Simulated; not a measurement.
# Tl3AsS3, PBE: a self-consistent calculation at fixed positions

Program: an electronic-structure code (development build), plane waves with its own PAW datasets. The cell is strained, with displaced atoms. It was generated, and needn't be a real material.

## Input

Lengths are in Å, energies in eV and positions fractional. Keys for the starting density, mixing and convergence are left out.

```yaml
crystal:
  lattice:
    - [6.134602, 0.000274, 0.001803]
    - [-1.677276, 5.899296, 0.001006]
    - [-1.676033, -2.219082, 5.468788]
  atoms:
    - { symbol: Tl, position: [0.987101, 0.953627, 0.604676] }
    - { symbol: Tl, position: [0.619192, 0.976424, 0.97474] }
    - { symbol: Tl, position: [0.997416, 0.58911, 0.001714] }
    - { symbol: As, position: [0.446599, 0.433641, 0.469419] }
    - { symbol: S, position: [0.416255, 0.433008, 0.084057] }
    - { symbol: S, position: [0.057468, 0.411437, 0.405594] }
    - { symbol: S, position: [0.443748, 0.088196, 0.466649] }
kpoints:
  mp_grid: { grid: [4, 4, 4], shift: [0.5, 0.5, 0.5] }
magnetization:
  spin_polarized: false
scf:
  occupations: { method: fermi_dirac, width: 0.0265 }
  lower_state_search: "off"
hamiltonian:
  pseudopotentials: { kind: paw }
  xc: pbe
basis:
  ecutwfc: 420
```

## Result

- Free energy: -41896.6120 eV per cell, -5985.2303 eV per atom (its zero depends on the PAW datasets)
- Energy extrapolated to zero smearing: -41896.6120 eV per cell
- Valence electrons: 72
- k-points at the start of the run: 32
- Spin: not polarised

Electrons near each atom are the smooth valence density's integral over a sphere (radii in Å: Tl 1.40, As 1.40, S 1.32). The spheres may overlap, only waves up to 11 Å⁻¹ are summed, and the values aren't ionic charges.

| Atom | Electrons |
|---|---|
| Tl 1 | 11.13 |
| Tl 2 | 11.13 |
| Tl 3 | 11.16 |
| As 4 | 14.29 |
| S 5 | 5.23 |
| S 6 | 5.27 |
| S 7 | 5.38 |

Long-wave Fourier components of the smooth valence density, as its integral over the cell times exp(-iG·r), in electrons:

| h k l | d, Å | Re | Im |
|---|---|---|---|
| 0 0 1 | 5.470 | -4.72 | -0.59 |
| 1 0 0 | 5.469 | -3.20 | -1.84 |
| 0 1 0 | 5.467 | -4.80 | -2.11 |
| 1 -1 0 | 4.894 | 6.68 | -0.27 |
| 1 0 -1 | 4.894 | 8.52 | 3.57 |
| 0 1 -1 | 4.894 | 6.52 | -0.88 |
| 1 -1 1 | 3.648 | -21.4 | 6.78 |
| 1 -1 -1 | 3.647 | -23.4 | 2.77 |
| 1 1 -1 | 3.646 | -20.0 | -2.31 |
| 1 0 1 | 3.297 | 0.47 | 14.6 |
| 0 1 1 | 3.297 | -2.32 | 19.2 |
| 1 1 0 | 3.296 | -2.29 | 20.5 |
| 0 1 -2 | 2.925 | -10.0 | 5.48 |
| 1 0 -2 | 2.925 | -7.57 | 8.30 |

This state isn't known to be the ground state.
